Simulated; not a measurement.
# Gd2Hg4Sn4I2O2Br2, PBE: a self-consistent calculation at fixed positions

Program: an electronic-structure code (development build), plane waves with its own PAW datasets. The cell is a stack of two films. It was generated, and needn't be a real material.

## Input

Lengths are in Å, energies in eV and positions fractional. Keys for the starting density, mixing and convergence are left out.

```yaml
crystal:
  lattice:
    - [4.262217, 0.065663, 0.000452]
    - [-0.147551, -9.660549, 0.070963]
    - [0.000964, -0.067412, 9.161918]
  atoms:
    - { symbol: Gd, position: [0.950424, 0.338077, 0.157722] }
    - { symbol: Gd, position: [0.4518, 0.847922, 0.477212] }
    - { symbol: Hg, position: [0.952914, 0.724401, 0.158817] }
    - { symbol: Hg, position: [0.451458, 0.464399, 0.477355] }
    - { symbol: Hg, position: [0.448088, 0.090632, 0.156285] }
    - { symbol: Hg, position: [0.946324, 0.091783, 0.487563] }
    - { symbol: Sn, position: [0.953868, 0.972356, 0.165095] }
    - { symbol: Sn, position: [0.450303, 0.213821, 0.477739] }
    - { symbol: Sn, position: [0.452553, 0.596616, 0.161826] }
    - { symbol: Sn, position: [0.953478, 0.58955, 0.477398] }
    - { symbol: I, position: [0.953753, 0.816992, 0.730375] }
    - { symbol: I, position: [0.460946, 0.599653, 0.874135] }
    - { symbol: O, position: [0.946739, 0.69875, 0.867918] }
    - { symbol: O, position: [0.445416, 0.736053, 0.724021] }
    - { symbol: Br, position: [0.962536, 0.053732, 0.876602] }
    - { symbol: Br, position: [0.439702, 0.374877, 0.727863] }
kpoints:
  mp_grid: { grid: [4, 2, 2], shift: [0.5, 0.0, 0.5] }
magnetization:
  spin_polarized: false
scf:
  occupations: { method: fermi_dirac }
  lower_state_search: "off"
hamiltonian:
  pseudopotentials: { kind: paw }
  xc: pbe
basis:
  ecutwfc: 420
```

## Result

- Free energy: -119712.0905 eV per cell, -7482.0057 eV per atom (its zero depends on the PAW datasets)
- Energy extrapolated to zero smearing: -119711.1335 eV per cell
- Valence electrons: 232
- k-points at the start of the run: 8
- Spin: not polarised

Electrons near each atom are the smooth valence density's integral over a sphere (radii in Å: Gd 1.40, Hg 1.40, Sn 1.40, I 1.40, O 0.95, Br 1.40). The spheres may overlap, only waves up to 11 Å⁻¹ are summed, and the values aren't ionic charges.

| Atom | Electrons |
|---|---|
| Gd 1 | 15.78 |
| Gd 2 | 15.85 |
| Hg 3 | 19.07 |
| Hg 4 | 19.19 |
| Hg 5 | 18.97 |
| Hg 6 | 18.95 |
| Sn 7 | 12.79 |
| Sn 8 | 12.73 |
| Sn 9 | 12.66 |
| Sn 10 | 12.57 |
| I 11 | 15.91 |
| I 12 | 15.48 |
| O 13 | 5.94 |
| O 14 | 5.79 |
| Br 15 | 6.12 |
| Br 16 | 6.29 |

Long-wave Fourier components of the smooth valence density, as its integral over the cell times exp(-iG·r), in electrons:

| h k l | d, Å | Re | Im |
|---|---|---|---|
| 0 1 0 | 9.656 | -1.95 | 25.9 |
| 0 0 1 | 9.161 | -20.7 | -30.3 |
| 0 1 1 | 6.695 | -22.3 | 5.88 |
| 0 1 -1 | 6.598 | 18.6 | 22.9 |
| 0 2 0 | 4.828 | 0.43 | -28.7 |
| 0 0 2 | 4.581 | 14.1 | -27.3 |
| 0 2 1 | 4.297 | -19.0 | -24.6 |
| 1 0 0 | 4.261 | 0.05 | -0.28 |
| 0 2 -1 | 4.246 | 4.31 | -0.95 |
| 0 1 2 | 4.162 | -7.85 | -35.3 |
| 0 1 -2 | 4.115 | -0.14 | -6.42 |
| 1 -1 0 | 3.943 | 29.2 | -5.39 |
| 1 0 1 | 3.864 | 17.6 | -1.88 |
| 1 0 -1 | 3.862 | 13.7 | 11.6 |

This state isn't known to be the ground state.
